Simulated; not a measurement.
# YbSbO6Tm2, PBE: a self-consistent calculation at fixed positions

Program: an electronic-structure code (development build), plane waves with its own PAW datasets. The cell is a known structure type with other elements put in, at an estimated volume. It was generated, and needn't be a real material.

## Input

Lengths are in Å, energies in eV and positions fractional. Keys for the starting density, mixing and convergence are left out.

```yaml
crystal:
  lattice:
    - [0.0, 3.955982, 3.955982]
    - [3.955982, 0.0, 3.955982]
    - [3.955982, 3.955982, 0.0]
  atoms:
    - { symbol: Yb, position: [0.5, 0.5, 0.5] }
    - { symbol: Sb, position: [0.0, 0.0, 0.0] }
    - { symbol: O, position: [0.765, 0.235, 0.235] }
    - { symbol: O, position: [0.235, 0.765, 0.235] }
    - { symbol: O, position: [0.235, 0.765, 0.765] }
    - { symbol: O, position: [0.765, 0.235, 0.765] }
    - { symbol: O, position: [0.235, 0.235, 0.765] }
    - { symbol: O, position: [0.765, 0.765, 0.235] }
    - { symbol: Tm, position: [0.25, 0.25, 0.25] }
    - { symbol: Tm, position: [0.75, 0.75, 0.75] }
kpoints:
  mp_grid: { grid: [4, 4, 4], shift: [0.0, 0.0, 0.0] }
magnetization:
  spin_polarized: false
scf:
  occupations: { method: gaussian, width: 0.0191 }
  lower_state_search: "off"
hamiltonian:
  pseudopotentials: { kind: paw }
  xc: pbe
basis:
  ecutwfc: 420
```

## Result

- Free energy: -49513.0103 eV per cell, -4951.3010 eV per atom (its zero depends on the PAW datasets)
- Energy extrapolated to zero smearing: -49512.9980 eV per cell
- Valence electrons: 121
- k-points at the start of the run: 8
- Spin: not polarised

Electrons near each atom are the smooth valence density's integral over a sphere (radii in Å: Yb 1.40, Sb 1.40, O 0.95, Tm 1.40). The spheres may overlap, only waves up to 11 Å⁻¹ are summed, and the values aren't ionic charges.

| Atom | Electrons |
|---|---|
| Yb 1 | 22.84 |
| Sb 2 | 15.32 |
| O 3 | 5.85 |
| O 4 | 5.85 |
| O 5 | 5.85 |
| O 6 | 5.85 |
| O 7 | 5.85 |
| O 8 | 5.85 |
| Tm 9 | 20.73 |
| Tm 10 | 20.73 |

Long-wave Fourier components of the smooth valence density, as its integral over the cell times exp(-iG·r), in electrons:

| h k l | d, Å | Re | Im |
|---|---|---|---|
| 0 0 1 | 4.568 | -5.50 | 0.00 |
| 0 1 0 | 4.568 | -5.50 | 0.00 |
| 1 0 0 | 4.568 | -5.50 | 0.00 |
| 1 1 1 | 4.568 | -5.50 | 0.00 |
| 0 1 1 | 3.956 | 3.94 | 0.00 |
| 1 0 1 | 3.956 | 3.94 | 0.00 |
| 1 1 0 | 3.956 | 3.94 | 0.00 |
| 0 1 -1 | 2.797 | 46.1 | 0.00 |
| 1 0 -1 | 2.797 | 46.1 | 0.00 |
| 1 1 2 | 2.797 | 46.1 | 0.00 |
| 1 2 1 | 2.797 | 46.1 | 0.00 |
| 1 -1 0 | 2.797 | 46.1 | 0.00 |
| 2 1 1 | 2.797 | 46.1 | 0.00 |
| 1 1 -1 | 2.385 | -7.51 | 0.00 |

This state isn't known to be the ground state.
